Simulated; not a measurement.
# W2Sr2, PBE: a self-consistent calculation at fixed positions

Program: an electronic-structure code (development build), plane waves with its own PAW datasets. The cell is a known structure type with other elements put in, at an estimated volume. It was generated, and needn't be a real material.

## Input

Lengths are in Å, energies in eV and positions fractional. Keys for the starting density, mixing and convergence are left out.

```yaml
crystal:
  lattice:
    - [1.83372662, 3.17610594, 3.57323779]
    - [-1.83372662, 3.17610594, 0.0]
    - [1.83372662, 3.17610594, -3.57323779]
  atoms:
    - { symbol: W, position: [0.0, 0.0, 0.0], spin: 1, spin_axis: [-0.50416, 0.82899, -0.24207] }
    - { symbol: W, position: [0.5, 0.0, 0.5], spin: 1, spin_axis: [0.92548, 0.20664, -0.31746] }
    - { symbol: Sr, position: [0.08335, 0.6666, 0.58335] }
    - { symbol: Sr, position: [0.58335, 0.6666, 0.08335] }
kpoints:
  mp_grid: { grid: [4, 6, 4], shift: [0.5, 0.0, 0.5] }
magnetization:
  noncollinear: true
  spin_orbit: false
scf:
  occupations: { method: fermi_dirac }
hamiltonian:
  pseudopotentials: { kind: paw }
  xc: pbe
basis:
  ecutwfc: 420
```

## Result

- Free energy: -27845.6382 eV per cell, -6961.4096 eV per atom (its zero depends on the PAW datasets)
- Energy extrapolated to zero smearing: -27845.5416 eV per cell
- Valence electrons: 48
- k-points at the start of the run: 32
- Spin: spinor wavefunctions
- Total spin moment of the cell: about (0.0, 0.0, 0.0) μB

Electrons near each atom are the smooth valence density's integral over a sphere (radii in Å: W 1.40, Sr 1.40). The spheres may overlap, only waves up to 11 Å⁻¹ are summed, and the values aren't ionic charges. The spin moments are the program's own, under a smooth weight round each atom that overlaps its neighbours', so an atom can show some of a neighbour's spin and they needn't add up to the total.

| Atom | Electrons | Spin moment (x, y, z), μB |
|---|---|---|
| W 1 | 12.42 | -0.43, 0.19, 0.02 |
| W 2 | 12.42 | 0.43, -0.19, -0.02 |
| Sr 3 | 8.72 | 0.00, 0.00, 0.00 |
| Sr 4 | 8.72 | 0.00, 0.00, 0.00 |

Long-wave Fourier components of the smooth valence density, as its integral over the cell times exp(-iG·r), in electrons:

| h k l | d, Å | Re | Im |
|---|---|---|---|
| 1 0 -1 | 3.573 | 6.17 | 0.00 |
| 0 1 0 | 3.176 | 10.6 | 8.62 |
| 1 0 1 | 3.176 | 10.6 | 8.62 |
| 1 1 1 | 3.176 | 10.6 | -8.62 |
| 1 1 -1 | 2.374 | 13.8 | -5.70 |
| 1 -1 -1 | 2.374 | 13.8 | 5.70 |
| 0 0 2 | 2.374 | 13.8 | -5.71 |
| 2 0 0 | 2.374 | 13.8 | -5.71 |
| 0 1 2 | 2.374 | 13.8 | 5.71 |
| 2 1 0 | 2.374 | 13.8 | 5.71 |
| 1 -1 1 | 1.834 | 10.2 | 0.00 |
| 1 2 1 | 1.834 | 10.2 | 0.00 |
| 2 1 2 | 1.834 | 10.2 | 0.00 |
| 2 0 -2 | 1.787 | 9.16 | 0.00 |

This state isn't known to be the ground state.
